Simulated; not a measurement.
# S4Lu2Rb2Se, PBE: a self-consistent calculation at fixed positions

Program: an electronic-structure code (development build), plane waves with its own PAW datasets. The cell is a crystal's, with a point defect. It was generated, and needn't be a real material.

## Input

Lengths are in Å, energies in eV and positions fractional. Keys for the starting density, mixing and convergence are left out.

```yaml
crystal:
  lattice:
    - [6.220621, 4.036068, 0.031202]
    - [-1.857294, 3.661518, -0.051534]
    - [2.152395, 1.277457, 7.8908]
  atoms:
    - { symbol: S, position: [0.265441, 0.523137, 0.689556] }
    - { symbol: S, position: [0.777574, 0.01156, 0.689555] }
    - { symbol: S, position: [0.231404, 0.993525, 0.303509] }
    - { symbol: S, position: [0.729346, 0.479242, 0.304578] }
    - { symbol: Lu, position: [0.993668, 0.503545, 0.517441] }
    - { symbol: Lu, position: [0.50818, 0.013158, 0.51173] }
    - { symbol: Rb, position: [0.999499, 0.022146, 0.003477] }
    - { symbol: Rb, position: [0.505482, 0.495767, 0.001932] }
    - { symbol: Se, position: [0.867606, 0.01599, 0.387167] }
kpoints:
  mp_grid: { grid: [3, 5, 3], shift: [0.5, 0.5, 0.5] }
magnetization:
  spin_polarized: false
scf:
  occupations: { method: fermi_dirac }
  lower_state_search: "off"
hamiltonian:
  pseudopotentials: { kind: paw }
  xc: pbe
basis:
  ecutwfc: 420
```

## Result

- Free energy: -45084.9941 eV per cell, -5009.4438 eV per atom (its zero depends on the PAW datasets)
- Energy extrapolated to zero smearing: -45084.9266 eV per cell
- Valence electrons: 108
- k-points at the start of the run: 23
- Spin: not polarised

Electrons near each atom are the smooth valence density's integral over a sphere (radii in Å: S 1.32, Lu 1.40, Rb 1.40, Se 1.40). The spheres may overlap, only waves up to 11 Å⁻¹ are summed, and the values aren't ionic charges.

| Atom | Electrons |
|---|---|
| S 1 | 5.32 |
| S 2 | 5.45 |
| S 3 | 5.31 |
| S 4 | 5.44 |
| Lu 5 | 22.98 |
| Lu 6 | 22.86 |
| Rb 7 | 7.49 |
| Rb 8 | 7.46 |
| Se 9 | 15.63 |

Long-wave Fourier components of the smooth valence density, as its integral over the cell times exp(-iG·r), in electrons:

| h k l | d, Å | Re | Im |
|---|---|---|---|
| 0 0 1 | 7.878 | -49.8 | -5.96 |
| 1 0 0 | 7.018 | 10.3 | 13.1 |
| 1 0 1 | 6.285 | -0.66 | -15.0 |
| 1 0 -1 | 4.587 | -13.2 | -4.33 |
| 0 1 0 | 4.082 | 12.7 | -3.47 |
| 1 0 2 | 3.999 | -8.09 | 10.3 |
| 0 0 2 | 3.939 | 39.7 | 4.50 |
| 1 1 0 | 3.708 | -15.2 | 9.73 |
| 0 1 -1 | 3.663 | -7.97 | 9.93 |
| 2 0 1 | 3.648 | -17.0 | -5.11 |
| 0 1 1 | 3.587 | -10.4 | -7.39 |
| 1 1 1 | 3.550 | 31.9 | -18.4 |
| 2 0 0 | 3.509 | 32.8 | 11.3 |
| 1 -1 0 | 3.373 | -19.5 | 8.10 |

This state isn't known to be the ground state.
